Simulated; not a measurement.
# Sb4Cu2Ce2, a composed functional: a self-consistent calculation at fixed positions

Program: an electronic-structure code (development build), plane waves with its own PAW datasets. The cell is a known structure type with other elements put in, then strained and with its atoms displaced. It was generated, and needn't be a real material.

## Input

Lengths are in Å, energies in eV and positions fractional. Keys for the starting density, mixing and convergence are left out.

```yaml
crystal:
  lattice:
    - [4.411501, -0.03006, 0.049048]
    - [-0.03006, 4.381094, 0.068244]
    - [0.115786, 0.161101, 10.323494]
  atoms:
    - { symbol: Sb, position: [0.251912, 0.227422, 0.654561] }
    - { symbol: Sb, position: [0.753669, 0.755121, 0.347406] }
    - { symbol: Cu, position: [0.765468, 0.26208, 0.005852] }
    - { symbol: Cu, position: [0.242346, 0.755658, 0.008851] }
    - { symbol: Ce, position: [0.25335, 0.237184, 0.255427] }
    - { symbol: Ce, position: [0.75205, 0.733854, 0.752998] }
    - { symbol: Sb, position: [0.76822, 0.23417, 0.497729] }
    - { symbol: Sb, position: [0.238655, 0.736772, 0.496107] }
kpoints:
  mp_grid: { grid: [4, 4, 2], shift: [0.0, 0.5, 0.0] }
magnetization:
  spin_polarized: false
scf:
  occupations: { method: fermi_dirac }
  lower_state_search: "off"
hamiltonian:
  pseudopotentials: { kind: paw }
  xc: { exchange: { pbe: 0.74, slater: 0.26 }, correlation: pbesol }
basis:
  ecutwfc: 420
```

## Result

- Free energy: -52011.0344 eV per cell, -6501.3793 eV per atom (its zero depends on the PAW datasets)
- Energy extrapolated to zero smearing: -52010.7636 eV per cell
- Valence electrons: 122
- k-points at the start of the run: 16
- Spin: not polarised

Electrons near each atom are the smooth valence density's integral over a sphere (radii in Å: Sb 1.40, Cu 1.40, Ce 1.40). The spheres may overlap, only waves up to 11 Å⁻¹ are summed, and the values aren't ionic charges.

| Atom | Electrons |
|---|---|
| Sb 1 | 13.44 |
| Sb 2 | 13.50 |
| Cu 3 | 18.09 |
| Cu 4 | 18.09 |
| Ce 5 | 9.35 |
| Ce 6 | 9.30 |
| Sb 7 | 13.52 |
| Sb 8 | 13.52 |

Long-wave Fourier components of the smooth valence density, as its integral over the cell times exp(-iG·r), in electrons:

| h k l | d, Å | Re | Im |
|---|---|---|---|
| 0 0 1 | 10.318 | -7.68 | -2.16 |
| 0 0 2 | 5.159 | 33.4 | -1.24 |
| 1 0 0 | 4.410 | 4.62 | -0.14 |
| 0 1 0 | 4.379 | 1.37 | 0.12 |
| 1 0 1 | 4.089 | 4.21 | 0.04 |
| 0 1 1 | 4.077 | 2.80 | -0.03 |
| 1 0 -1 | 4.023 | -3.77 | 0.48 |
| 0 1 -1 | 3.986 | -6.80 | 0.42 |
| 0 0 3 | 3.439 | 30.5 | -5.81 |
| 0 1 2 | 3.392 | -18.4 | -0.78 |
| 1 0 2 | 3.390 | -14.2 | 0.37 |
| 1 0 -2 | 3.315 | 21.9 | -0.01 |
| 0 1 -2 | 3.288 | 16.0 | 1.09 |
| 1 -1 0 | 3.130 | -19.8 | -1.24 |

This state isn't known to be the ground state.
